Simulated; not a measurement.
# YCl6LiCs2, r2SCAN: a self-consistent calculation at fixed positions

Program: an electronic-structure code (development build), plane waves with its own PAW datasets. The cell is a slab in vacuum. It was generated, and needn't be a real material.

## Input

Lengths are in Å, energies in eV and positions fractional. Keys for the starting density, mixing and convergence are left out.

```yaml
crystal:
  lattice:
    - [7.430929, 0.0, 0.0]
    - [3.849309, -6.397968, 0.0]
    - [0.0, 0.0, 13.307669]
  atoms:
    - { symbol: "Y", position: [0.051053, 0.056885, 0.061844] }
    - { symbol: Cl, position: [0.852888, 0.35618, 0.175775] }
    - { symbol: Cl, position: [0.523442, 0.55045, 0.394693] }
    - { symbol: Cl, position: [0.569503, 0.088869, 0.383537] }
    - { symbol: Cl, position: [0.866639, 0.851165, 0.161368] }
    - { symbol: Cl, position: [0.39494, 0.860108, 0.167039] }
    - { symbol: Cl, position: [0.045403, 0.536163, 0.397904] }
    - { symbol: Li, position: [0.713709, 0.692019, 0.288337] }
    - { symbol: Cs, position: [0.372195, 0.356507, 0.184639] }
    - { symbol: Cs, position: [0.018747, 0.036924, 0.404683] }
kpoints:
  mp_grid: { grid: [3, 3, 1], shift: [0.5, 0.5, 0.0] }
magnetization:
  spin_polarized: false
scf:
  occupations: { method: fermi_dirac }
  lower_state_search: "off"
hamiltonian:
  pseudopotentials: { kind: paw }
  xc: r2scan
basis:
  ecutwfc: 500
```

## Result

- Free energy: -21954.3212 eV per cell, -2195.4321 eV per atom (its zero depends on the PAW datasets)
- Energy extrapolated to zero smearing: -21954.2102 eV per cell
- Valence electrons: 74
- k-points at the start of the run: 5
- Spin: not polarised

Electrons near each atom are the smooth valence density's integral over a sphere (radii in Å: Y 1.40, Cl 1.28, Li 1.40, Cs 1.40). The spheres may overlap, only waves up to 11 Å⁻¹ are summed, and the values aren't ionic charges.

| Atom | Electrons |
|---|---|
| Y 1 | 8.72 |
| Cl 2 | 6.24 |
| Cl 3 | 6.15 |
| Cl 4 | 6.16 |
| Cl 5 | 6.17 |
| Cl 6 | 6.21 |
| Cl 7 | 6.15 |
| Li 8 | 2.51 |
| Cs 9 | 6.68 |
| Cs 10 | 6.68 |

Long-wave Fourier components of the smooth valence density, as its integral over the cell times exp(-iG·r), in electrons:

| h k l | d, Å | Re | Im |
|---|---|---|---|
| 0 0 1 | 13.308 | -1.21 | -49.9 |
| 0 0 2 | 6.654 | -3.68 | -1.27 |
| 1 1 0 | 6.484 | 6.87 | -2.84 |
| 0 1 0 | 6.398 | 6.56 | -2.58 |
| 1 0 0 | 6.367 | 6.68 | 1.56 |
| 1 1 1 | 5.829 | 3.06 | -8.00 |
| 1 1 -1 | 5.829 | 3.93 | -5.21 |
| 0 1 1 | 5.766 | 7.55 | -2.94 |
| 0 1 -1 | 5.766 | 8.92 | 0.05 |
| 1 0 1 | 5.744 | 8.51 | -3.42 |
| 1 0 -1 | 5.744 | 3.33 | -1.99 |
| 1 1 2 | 4.644 | 1.42 | -4.99 |
| 1 1 -2 | 4.644 | 12.8 | -0.13 |
| 0 1 2 | 4.612 | 5.59 | -8.58 |

This state isn't known to be the ground state.
